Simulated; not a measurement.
# I2O8Cs2, PBE: a self-consistent calculation at fixed positions

Program: an electronic-structure code (development build), plane waves with its own PAW datasets. The cell is a known structure type with other elements put in, then strained and with its atoms displaced. It was generated, and needn't be a real material.

## Input

Lengths are in Å, energies in eV and positions fractional. Keys for the starting density, mixing and convergence are left out.

```yaml
crystal:
  lattice:
    - [-0.058005, 5.888876, -0.038645]
    - [5.889178, -0.058005, -0.082943]
    - [3.006951, 2.958005, -6.453593]
  atoms:
    - { symbol: I, position: [0.842671, 0.628508, 0.752685] }
    - { symbol: I, position: [0.10364, 0.367496, 0.263512] }
    - { symbol: O, position: [0.270296, 0.163862, 0.407652] }
    - { symbol: O, position: [0.685441, 0.336573, 0.886879] }
    - { symbol: O, position: [0.819837, 0.402761, 0.401501] }
    - { symbol: O, position: [0.908923, 0.769136, 0.923714] }
    - { symbol: O, position: [0.736662, 0.833565, 0.59683] }
    - { symbol: O, position: [0.2977, 0.674171, 0.105672] }
    - { symbol: O, position: [0.153534, 0.595031, 0.585597] }
    - { symbol: O, position: [0.069864, 0.241055, 0.104262] }
    - { symbol: Cs, position: [0.352409, 0.113238, 0.752438] }
    - { symbol: Cs, position: [0.598511, 0.852033, 0.282137] }
kpoints:
  mp_grid: { grid: [4, 4, 3], shift: [0.0, 0.5, 0.0] }
magnetization:
  spin_polarized: false
scf:
  occupations: { method: fermi_dirac }
  lower_state_search: "off"
hamiltonian:
  pseudopotentials: { kind: paw }
  xc: pbe
basis:
  ecutwfc: 420
```

## Result

- Free energy: -30892.2056 eV per cell, -2574.3505 eV per atom (its zero depends on the PAW datasets)
- Energy extrapolated to zero smearing: -30892.2056 eV per cell
- Valence electrons: 100
- k-points at the start of the run: 24
- Spin: not polarised

Electrons near each atom are the smooth valence density's integral over a sphere (radii in Å: I 1.40, O 0.95, Cs 1.40). The spheres may overlap, only waves up to 11 Å⁻¹ are summed, and the values aren't ionic charges.

| Atom | Electrons |
|---|---|
| I 1 | 17.16 |
| I 2 | 17.07 |
| O 3 | 5.64 |
| O 4 | 5.90 |
| O 5 | 5.87 |
| O 6 | 5.55 |
| O 7 | 5.88 |
| O 8 | 5.73 |
| O 9 | 5.66 |
| O 10 | 5.77 |
| Cs 11 | 6.74 |
| Cs 12 | 6.75 |

Long-wave Fourier components of the smooth valence density, as the integral over the cell of the density times exp(-iG·r), in electrons:

| h k l | d, Å | Re | Im |
|---|---|---|---|
| 0 0 1 | 6.390 | -2.81 | -0.74 |
| 0 1 1 | 5.406 | -20.0 | 1.62 |
| 1 0 1 | 5.375 | -19.8 | -2.47 |
| 1 0 0 | 5.320 | 19.9 | 2.59 |
| 0 1 0 | 5.290 | -18.1 | 0.82 |
| 1 -1 0 | 4.205 | -0.13 | -0.73 |
| 1 1 1 | 4.122 | 0.58 | 0.00 |
| 1 -1 -1 | 3.530 | -32.2 | -5.82 |
| 1 1 2 | 3.511 | 32.8 | 5.23 |
| 0 1 2 | 3.499 | 20.1 | 1.10 |
| 1 -1 1 | 3.496 | 33.5 | 2.87 |
| 1 0 2 | 3.474 | -16.5 | -3.46 |
| 1 0 -1 | 3.429 | 20.5 | 3.19 |
| 1 1 0 | 3.418 | -30.9 | -5.58 |

This state isn't known to be the ground state.
